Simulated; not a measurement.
# ClO5Sr2CuTe, a composed functional: a self-consistent calculation at fixed positions

Program: an electronic-structure code (development build), plane waves with its own PAW datasets. The cell is a crystal's, with a point defect. It was generated, and needn't be a real material.

## Input

Lengths are in Å, energies in eV and positions fractional. Keys for the starting density, mixing and convergence are left out.

```yaml
crystal:
  lattice:
    - [-0.009836, 5.46732, -0.145459]
    - [5.672282, -0.009836, -0.083876]
    - [2.896602, 2.842124, -4.419241]
  atoms:
    - { symbol: Cl, position: [0.203213, 0.295618, 0.00716] }
    - { symbol: O, position: [0.311938, 0.798545, 0.001138] }
    - { symbol: O, position: [0.784097, 0.697761, 0.998826] }
    - { symbol: O, position: [0.697451, 0.205409, 0.005409] }
    - { symbol: O, position: [0.28076, 0.272764, 0.448139] }
    - { symbol: O, position: [0.704173, 0.71702, 0.575521] }
    - { symbol: Sr, position: [0.745125, 0.262261, 0.495112] }
    - { symbol: Sr, position: [0.260059, 0.757567, 0.493239] }
    - { symbol: Cu, position: [0.00034, 0.009988, 0.989519] }
    - { symbol: Te, position: [0.495406, 0.489846, 0.008868] }
kpoints:
  mp_grid: { grid: [4, 4, 4], shift: [0.0, 0.0, 0.5] }
magnetization:
  spin_polarized: false
scf:
  occupations: { method: fermi_dirac }
  lower_state_search: "off"
hamiltonian:
  pseudopotentials: { kind: paw }
  xc: { exchange: r2scan, correlation: pbesol }
total_charge: -1
basis:
  ecutwfc: 500
```

## Result

- Free energy: -24688.0009 eV per cell, -2468.8001 eV per atom (its zero depends on the PAW datasets)
- Energy extrapolated to zero smearing: -24687.9818 eV per cell
- Valence electrons: 93
- k-points at the start of the run: 32
- Spin: not polarised

Electrons near each atom are the smooth valence density's integral over a sphere (radii in Å: Cl 1.28, O 0.95, Sr 1.40, Cu 1.40, Te 1.40). The spheres may overlap, only waves up to 11 Å⁻¹ are summed, and the values aren't ionic charges.

| Atom | Electrons |
|---|---|
| Cl 1 | 7.19 |
| O 2 | 5.79 |
| O 3 | 5.83 |
| O 4 | 5.83 |
| O 5 | 5.83 |
| O 6 | 5.86 |
| Sr 7 | 8.09 |
| Sr 8 | 8.09 |
| Cu 9 | 19.13 |
| Te 10 | 15.90 |

Long-wave Fourier components of the smooth valence density, as its integral over the cell times exp(-iG·r), in electrons:

| h k l | d, Å | Re | Im |
|---|---|---|---|
| 0 1 1 | 4.800 | 1.92 | 0.15 |
| 1 0 1 | 4.725 | 2.12 | 1.88 |
| 0 1 0 | 4.669 | 2.47 | -1.72 |
| 1 0 0 | 4.503 | 0.34 | -0.02 |
| 0 0 1 | 4.299 | 26.5 | 0.27 |
| 1 -1 0 | 3.943 | 23.5 | 0.26 |
| 1 1 1 | 3.924 | 24.1 | 0.03 |
| 1 1 2 | 2.987 | 23.8 | 0.44 |
| 1 -1 1 | 2.931 | 21.6 | 2.05 |
| 1 -1 -1 | 2.881 | 21.7 | -0.89 |
| 0 2 1 | 2.835 | 26.9 | -1.53 |
| 1 1 0 | 2.817 | 22.7 | -2.20 |
| 2 0 1 | 2.731 | 26.2 | 1.80 |
| 1 0 2 | 2.595 | 8.17 | 3.37 |

This state isn't known to be the ground state.
